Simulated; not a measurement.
# K6Li3Al3F18, r2SCAN: a self-consistent calculation at fixed positions

Program: an electronic-structure code (development build), plane waves with its own PAW datasets. The cell is a slab in vacuum. It was generated, and needn't be a real material.

## Input

Lengths are in Å, energies in eV and positions fractional. Keys for the starting density, mixing and convergence are left out.

```yaml
crystal:
  lattice:
    - [5.600093, 0.0, 0.0]
    - [2.834527, 4.658301, 0.0]
    - [0.0, 0.0, 23.802314]
  atoms:
    - { symbol: K, position: [0.573631, 0.49704, 0.167191] }
    - { symbol: K, position: [0.917102, 0.803431, 0.359557] }
    - { symbol: K, position: [0.238873, 0.119062, 0.561541] }
    - { symbol: K, position: [0.893031, 0.83864, 0.077996] }
    - { symbol: K, position: [0.228595, 0.165304, 0.272749] }
    - { symbol: K, position: [0.576201, 0.467028, 0.462589] }
    - { symbol: Li, position: [0.531354, 0.566111, 0.025082] }
    - { symbol: Li, position: [0.895152, 0.832201, 0.217338] }
    - { symbol: Li, position: [0.24388, 0.133329, 0.408642] }
    - { symbol: Al, position: [0.223994, 0.193293, 0.117215] }
    - { symbol: Al, position: [0.573748, 0.488305, 0.314628] }
    - { symbol: Al, position: [0.908244, 0.784386, 0.507435] }
    - { symbol: F, position: [0.491503, 0.028803, 0.166802] }
    - { symbol: F, position: [0.879466, 0.316293, 0.359258] }
    - { symbol: F, position: [0.216945, 0.630077, 0.556757] }
    - { symbol: F, position: [0.388004, 0.320477, 0.074167] }
    - { symbol: F, position: [0.691855, 0.654837, 0.271901] }
    - { symbol: F, position: [0.081393, 0.924928, 0.463531] }
    - { symbol: F, position: [0.895778, 0.339703, 0.080013] }
    - { symbol: F, position: [0.254563, 0.643382, 0.265079] }
    - { symbol: F, position: [0.590826, 0.941575, 0.459166] }
    - { symbol: F, position: [0.071428, 0.027397, 0.165809] }
    - { symbol: F, position: [0.418183, 0.339368, 0.360349] }
    - { symbol: F, position: [0.758613, 0.63742, 0.552386] }
    - { symbol: F, position: [0.063876, 0.472962, 0.164811] }
    - { symbol: F, position: [0.425021, 0.798822, 0.359522] }
    - { symbol: F, position: [0.763816, 0.102185, 0.551659] }
    - { symbol: F, position: [0.371683, 0.909142, 0.075801] }
    - { symbol: F, position: [0.705797, 0.1986, 0.267295] }
    - { symbol: F, position: [0.073249, 0.480234, 0.464463] }
kpoints:
  mp_grid: { grid: [4, 4, 1], shift: [0.5, 0.5, 0.0] }
magnetization:
  spin_polarized: false
scf:
  occupations: { method: fermi_dirac }
  lower_state_search: "off"
hamiltonian:
  pseudopotentials: { kind: paw }
  xc: r2scan
basis:
  ecutwfc: 500
```

## Result

- Free energy: -26113.8704 eV per cell, -870.4623 eV per atom (its zero depends on the PAW datasets)
- Energy extrapolated to zero smearing: -26113.8146 eV per cell
- Valence electrons: 198
- k-points at the start of the run: 8
- Spin: not polarised

Electrons near each atom are the smooth valence density's integral over a sphere (radii in Å: K 1.40, Li 1.40, Al 1.40, F 0.96). The spheres may overlap, only waves up to 11 Å⁻¹ are summed, and the values aren't ionic charges.

| Atom | Electrons |
|---|---|
| K 1 | 7.88 |
| K 2 | 7.87 |
| K 3 | 7.83 |
| K 4 | 7.86 |
| K 5 | 7.88 |
| K 6 | 7.87 |
| Li 7 | 2.54 |
| Li 8 | 2.89 |
| Li 9 | 3.13 |
| Al 10 | 5.78 |
| Al 11 | 4.94 |
| Al 12 | 4.47 |
| F 13 | 6.82 |
| F 14 | 6.80 |
| F 15 | 6.72 |
| F 16 | 6.82 |
| F 17 | 6.84 |
| F 18 | 6.79 |
| F 19 | 6.80 |
| F 20 | 6.78 |
| F 21 | 6.78 |
| F 22 | 6.79 |
| F 23 | 6.80 |
| F 24 | 6.77 |
| F 25 | 6.83 |
| F 26 | 6.81 |
| F 27 | 6.75 |
| F 28 | 6.86 |
| F 29 | 6.82 |
| F 30 | 6.82 |

Long-wave Fourier components of the smooth valence density, as the integral over the cell of the density times exp(-iG·r), in electrons:

| h k l | d, Å | Re | Im |
|---|---|---|---|
| 0 0 1 | 23.802 | -39.4 | -98.4 |
| 0 0 2 | 11.901 | 18.8 | -19.9 |
| 0 0 3 | 7.934 | -26.2 | -11.6 |
| 0 0 4 | 5.951 | -2.62 | -30.2 |
| 1 1 0 | 4.815 | -1.94 | -3.77 |
| 1 0 0 | 4.784 | -1.35 | -2.63 |
| 0 0 5 | 4.761 | -17.3 | 8.80 |
| 1 1 1 | 4.720 | -6.92 | -6.00 |
| 1 1 -1 | 4.720 | 3.01 | -4.21 |
| 1 0 1 | 4.690 | -4.70 | 1.60 |
| 1 0 -1 | 4.690 | -1.93 | -7.67 |
| 0 1 0 | 4.658 | -1.33 | -0.65 |
| 0 1 1 | 4.572 | -2.73 | -5.06 |
| 0 1 -1 | 4.572 | 5.08 | -10.3 |

This state isn't known to be the ground state.
